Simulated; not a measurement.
# FeSnAg2S4, r2SCAN: a self-consistent calculation at fixed positions

Program: an electronic-structure code (development build), plane waves with its own PAW datasets. The cell is strained, with displaced atoms. It was generated, and needn't be a real material.

## Input

Lengths are in Å, energies in eV and positions fractional. Keys for the starting density, mixing and convergence are left out.

```yaml
crystal:
  lattice:
    - [0.000105, 5.817444, -0.002717]
    - [5.822477, 0.000105, -0.001354]
    - [2.912584, 2.911368, -5.562065]
  atoms:
    - { symbol: Fe, position: [0.994888, 0.993498, 0.001987] }
    - { symbol: Sn, position: [0.496022, 0.489227, 0.004414] }
    - { symbol: Ag, position: [0.261424, 0.747155, 0.491132] }
    - { symbol: Ag, position: [0.734214, 0.248118, 0.499657] }
    - { symbol: S, position: [0.375279, 0.37554, 0.737383] }
    - { symbol: S, position: [0.606328, 0.103457, 0.273584] }
    - { symbol: S, position: [0.888197, 0.908529, 0.728114] }
    - { symbol: S, position: [0.126863, 0.629529, 0.261157] }
kpoints:
  mp_grid: { grid: [4, 4, 3], shift: [0.5, 0.0, 0.0] }
magnetization:
  spin_polarized: true
scf:
  occupations: { method: fermi_dirac }
hamiltonian:
  pseudopotentials: { kind: paw }
  xc: r2scan
basis:
  ecutwfc: 500
```

## Result

- Free energy: -29357.6174 eV per cell, -3669.7022 eV per atom (its zero depends on the PAW datasets)
- Energy extrapolated to zero smearing: -29357.6053 eV per cell
- Valence electrons: 92
- k-points at the start of the run: 24
- Spin: collinear
- Total spin moment of the cell: about 4.0 μB

Electrons near each atom are the smooth valence density's integral over a sphere (radii in Å: Fe 1.40, Sn 1.40, Ag 1.40, S 1.32). The spheres may overlap, only waves up to 11 Å⁻¹ are summed, and the values aren't ionic charges. The spin moments are the program's own, from other spheres that don't overlap.

| Atom | Electrons | Spin moment, μB |
|---|---|---|
| Fe 1 | 14.97 | 3.47 |
| Sn 2 | 12.09 | -0.01 |
| Ag 3 | 18.28 | 0.03 |
| Ag 4 | 18.23 | 0.03 |
| S 5 | 5.40 | 0.04 |
| S 6 | 5.44 | 0.04 |
| S 7 | 5.33 | 0.06 |
| S 8 | 5.39 | 0.04 |

Long-wave Fourier components of the smooth valence density, as its integral over the cell times exp(-iG·r), in electrons:

| h k l | d, Å | Re | Im |
|---|---|---|---|
| 0 0 1 | 5.560 | -9.72 | -1.43 |
| 0 1 1 | 5.159 | 4.49 | 0.21 |
| 0 1 0 | 5.157 | 3.79 | -0.36 |
| 1 0 1 | 5.157 | 4.58 | 0.64 |
| 1 0 0 | 5.153 | -0.15 | -0.58 |
| 1 1 1 | 4.115 | -7.20 | 0.00 |
| 1 -1 0 | 4.115 | -7.18 | 0.00 |
| 1 1 2 | 3.309 | 47.1 | -8.97 |
| 1 -1 1 | 3.308 | 47.1 | 12.0 |
| 1 -1 -1 | 3.307 | 47.7 | -13.1 |
| 1 1 0 | 3.306 | 47.6 | 14.5 |
| 0 1 2 | 3.127 | 1.53 | 0.12 |
| 1 0 2 | 3.127 | 2.40 | 0.19 |
| 0 1 -1 | 3.126 | 1.45 | -0.18 |

This state isn't known to be the ground state.
